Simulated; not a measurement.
# ScLu, a composed functional: a self-consistent calculation at fixed positions

Program: an electronic-structure code (development build), plane waves with its own PAW datasets. The cell is a known structure type with other elements put in, at an estimated volume. It was generated, and needn't be a real material.

## Input

Lengths are in Å, energies in eV and positions fractional. Keys for the starting density, mixing and convergence are left out.

```yaml
crystal:
  lattice:
    - [3.516063, 0.0, 0.0]
    - [0.0, 3.516063, 0.0]
    - [0.0, 0.0, 3.516063]
  atoms:
    - { symbol: Sc, position: [0.5, 0.5, 0.5] }
    - { symbol: Lu, position: [0.0, 0.0, 0.0] }
kpoints:
  mp_grid: { grid: [5, 5, 5], shift: [0.0, 0.0, 0.0] }
magnetization:
  spin_polarized: false
scf:
  occupations: { method: gaussian, width: 0.0182 }
  lower_state_search: "off"
hamiltonian:
  pseudopotentials: { kind: paw }
  xc: { exchange: r2scan, correlation: pbesol }
basis:
  ecutwfc: 500
```

## Result

- Free energy: -16898.7360 eV per cell, -8449.3680 eV per atom (its zero depends on the PAW datasets)
- Energy extrapolated to zero smearing: -16898.7354 eV per cell
- Valence electrons: 36
- k-points at the start of the run: 10
- Spin: not polarised

Electrons near each atom are the smooth valence density's integral over a sphere (radii in Å: Sc 1.40, Lu 1.40). The spheres may overlap, only waves up to 11 Å⁻¹ are summed, and the values aren't ionic charges.

| Atom | Electrons |
|---|---|
| Sc 1 | 9.64 |
| Lu 2 | 23.08 |

Long-wave Fourier components of the smooth valence density, as its integral over the cell times exp(-iG·r), in electrons:

| h k l | d, Å | Re | Im |
|---|---|---|---|
| 0 0 1 | 3.516 | 11.6 | 0.00 |
| 0 1 0 | 3.516 | 11.6 | 0.00 |
| 1 0 0 | 3.516 | 11.6 | 0.00 |
| 0 1 1 | 2.486 | 20.4 | 0.00 |
| 0 1 -1 | 2.486 | 20.4 | 0.00 |
| 1 0 1 | 2.486 | 20.4 | 0.00 |
| 1 0 -1 | 2.486 | 20.4 | 0.00 |
| 1 1 0 | 2.486 | 20.4 | 0.00 |
| 1 -1 0 | 2.486 | 20.4 | 0.00 |
| 1 1 1 | 2.030 | 8.69 | 0.00 |
| 1 1 -1 | 2.030 | 8.69 | 0.00 |
| 1 -1 1 | 2.030 | 8.69 | 0.00 |
| 1 -1 -1 | 2.030 | 8.69 | 0.00 |
| 0 0 2 | 1.758 | 14.4 | 0.00 |

This state isn't known to be the ground state.
